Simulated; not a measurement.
# Li2GePd, PBE: a self-consistent calculation at fixed positions

Program: an electronic-structure code (development build), plane waves with its own PAW datasets. The cell is a known structure type with other elements put in, then strained and with its atoms displaced. It was generated, and needn't be a real material.

## Input

Lengths are in Å, energies in eV and positions fractional. Keys for the starting density, mixing and convergence are left out.

```yaml
crystal:
  lattice:
    - [-0.005395, 2.953586, 2.958379]
    - [2.919918, 0.00871, 2.944275]
    - [2.943347, 2.962911, -0.014719]
  atoms:
    - { symbol: Li, position: [0.255071, 0.215369, 0.294156] }
    - { symbol: Li, position: [0.503879, 0.516061, 0.445974] }
    - { symbol: Ge, position: [0.036426, 0.946148, 0.973884] }
    - { symbol: Pd, position: [0.752757, 0.73826, 0.685269] }
kpoints:
  mp_grid: { grid: [5, 5, 5], shift: [0.0, 0.5, 0.5] }
magnetization:
  spin_polarized: false
scf:
  occupations: { method: fermi_dirac }
  lower_state_search: "off"
hamiltonian:
  pseudopotentials: { kind: paw }
  xc: pbe
basis:
  ecutwfc: 420
```

## Result

- Free energy: -11679.0274 eV per cell, -2919.7569 eV per atom (its zero depends on the PAW datasets)
- Energy extrapolated to zero smearing: -11679.0122 eV per cell
- Valence electrons: 38
- k-points at the start of the run: 63
- Spin: not polarised

Electrons near each atom are the smooth valence density's integral over a sphere (radii in Å: Li 1.40, Ge 1.40, Pd 1.40). The spheres may overlap, only waves up to 11 Å⁻¹ are summed, and the values aren't ionic charges.

| Atom | Electrons |
|---|---|
| Li 1 | 3.20 |
| Li 2 | 3.16 |
| Ge 3 | 13.19 |
| Pd 4 | 17.56 |

Long-wave Fourier components of the smooth valence density, as the integral over the cell of the density times exp(-iG·r), in electrons:

| h k l | d, Å | Re | Im |
|---|---|---|---|
| 0 0 1 | 3.423 | 2.65 | 10.8 |
| 1 0 0 | 3.409 | 8.21 | 8.45 |
| 1 1 1 | 3.401 | 13.9 | -7.01 |
| 0 1 0 | 3.387 | 7.22 | 14.4 |
| 1 1 0 | 2.959 | -1.95 | -0.19 |
| 1 0 1 | 2.954 | -1.07 | -3.85 |
| 0 1 1 | 2.934 | -1.82 | -0.13 |
| 1 0 -1 | 2.094 | 17.0 | -6.28 |
| 0 1 -1 | 2.091 | 17.5 | -1.20 |
| 2 1 1 | 2.090 | 17.6 | 3.80 |
| 1 1 2 | 2.088 | 14.5 | 9.41 |
| 1 -1 0 | 2.075 | 17.0 | -4.99 |
| 1 2 1 | 2.073 | 15.8 | 8.64 |
| 1 1 -1 | 1.788 | 8.05 | 4.77 |

This state isn't known to be the ground state.
